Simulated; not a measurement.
# Li6Pd4Ge6, PBE: a self-consistent calculation at fixed positions

Program: an electronic-structure code (development build), plane waves with its own PAW datasets. The cell is a known structure type with other elements put in, at an estimated volume. It was generated, and needn't be a real material.

## Input

Lengths are in Å, energies in eV and positions fractional. Keys for the starting density, mixing and convergence are left out.

```yaml
crystal:
  lattice:
    - [6.042923, 0.0, 0.0]
    - [0.0, 6.042923, 0.0]
    - [0.0, 0.0, 6.086024]
  atoms:
    - { symbol: Li, position: [0.75, 0.25, 0.25] }
    - { symbol: Li, position: [0.25, 0.75, 0.75] }
    - { symbol: Pd, position: [0.0, 0.0, 0.0] }
    - { symbol: Pd, position: [0.5, 0.0, 0.5] }
    - { symbol: Pd, position: [0.5, 0.5, 0.0] }
    - { symbol: Pd, position: [0.0, 0.5, 0.5] }
    - { symbol: Ge, position: [0.25, 0.25, 0.25] }
    - { symbol: Ge, position: [0.25, 0.25, 0.75] }
    - { symbol: Ge, position: [0.75, 0.75, 0.75] }
    - { symbol: Ge, position: [0.75, 0.75, 0.25] }
    - { symbol: Li, position: [0.0, 0.0, 0.5] }
    - { symbol: Li, position: [0.5, 0.0, 0.0] }
    - { symbol: Li, position: [0.5, 0.5, 0.5] }
    - { symbol: Li, position: [0.0, 0.5, 0.0] }
    - { symbol: Ge, position: [0.25, 0.75, 0.25] }
    - { symbol: Ge, position: [0.75, 0.25, 0.75] }
kpoints:
  mp_grid: { grid: [3, 3, 3], shift: [0.0, 0.0, 0.5] }
magnetization:
  spin_polarized: false
scf:
  occupations: { method: cold, width: 0.0794 }
  lower_state_search: "off"
hamiltonian:
  pseudopotentials: { kind: paw }
  xc: pbe
basis:
  ecutwfc: 420
```

## Result

- Free energy: -54896.6411 eV per cell, -3431.0401 eV per atom (its zero depends on the PAW datasets)
- Energy extrapolated to zero smearing: -54896.6389 eV per cell
- Valence electrons: 174
- k-points at the start of the run: 6
- Spin: not polarised

Electrons near each atom are the smooth valence density's integral over a sphere (radii in Å: Li 1.40, Pd 1.40, Ge 1.40). The spheres may overlap, only waves up to 11 Å⁻¹ are summed, and the values aren't ionic charges.

| Atom | Electrons |
|---|---|
| Li 1 | 2.95 |
| Li 2 | 2.95 |
| Pd 3 | 17.55 |
| Pd 4 | 17.55 |
| Pd 5 | 17.55 |
| Pd 6 | 17.55 |
| Ge 7 | 13.02 |
| Ge 8 | 13.02 |
| Ge 9 | 13.02 |
| Ge 10 | 13.02 |
| Li 11 | 3.11 |
| Li 12 | 3.11 |
| Li 13 | 3.11 |
| Li 14 | 3.11 |
| Ge 15 | 13.02 |
| Ge 16 | 13.02 |

Long-wave Fourier components of the smooth valence density, as its integral over the cell times exp(-iG·r), in electrons:

| h k l | d, Å | Re | Im |
|---|---|---|---|
| 0 1 1 | 4.288 | 18.2 | 0.00 |
| 0 1 -1 | 4.288 | -18.2 | 0.00 |
| 1 0 1 | 4.288 | -18.2 | 0.00 |
| 1 0 -1 | 4.288 | 18.2 | 0.00 |
| 1 1 0 | 4.273 | -18.2 | 0.00 |
| 1 -1 0 | 4.273 | 18.2 | 0.00 |
| 1 1 1 | 3.497 | 43.8 | 0.00 |
| 1 1 -1 | 3.497 | 43.8 | 0.00 |
| 1 -1 1 | 3.497 | 43.8 | 0.00 |
| 1 -1 -1 | 3.497 | 43.8 | 0.00 |
| 0 0 2 | 3.043 | -7.52 | 0.00 |
| 0 2 0 | 3.022 | -7.67 | 0.00 |
| 2 0 0 | 3.022 | -7.67 | 0.00 |
| 1 1 2 | 2.479 | 13.9 | 0.00 |

This state isn't known to be the ground state.
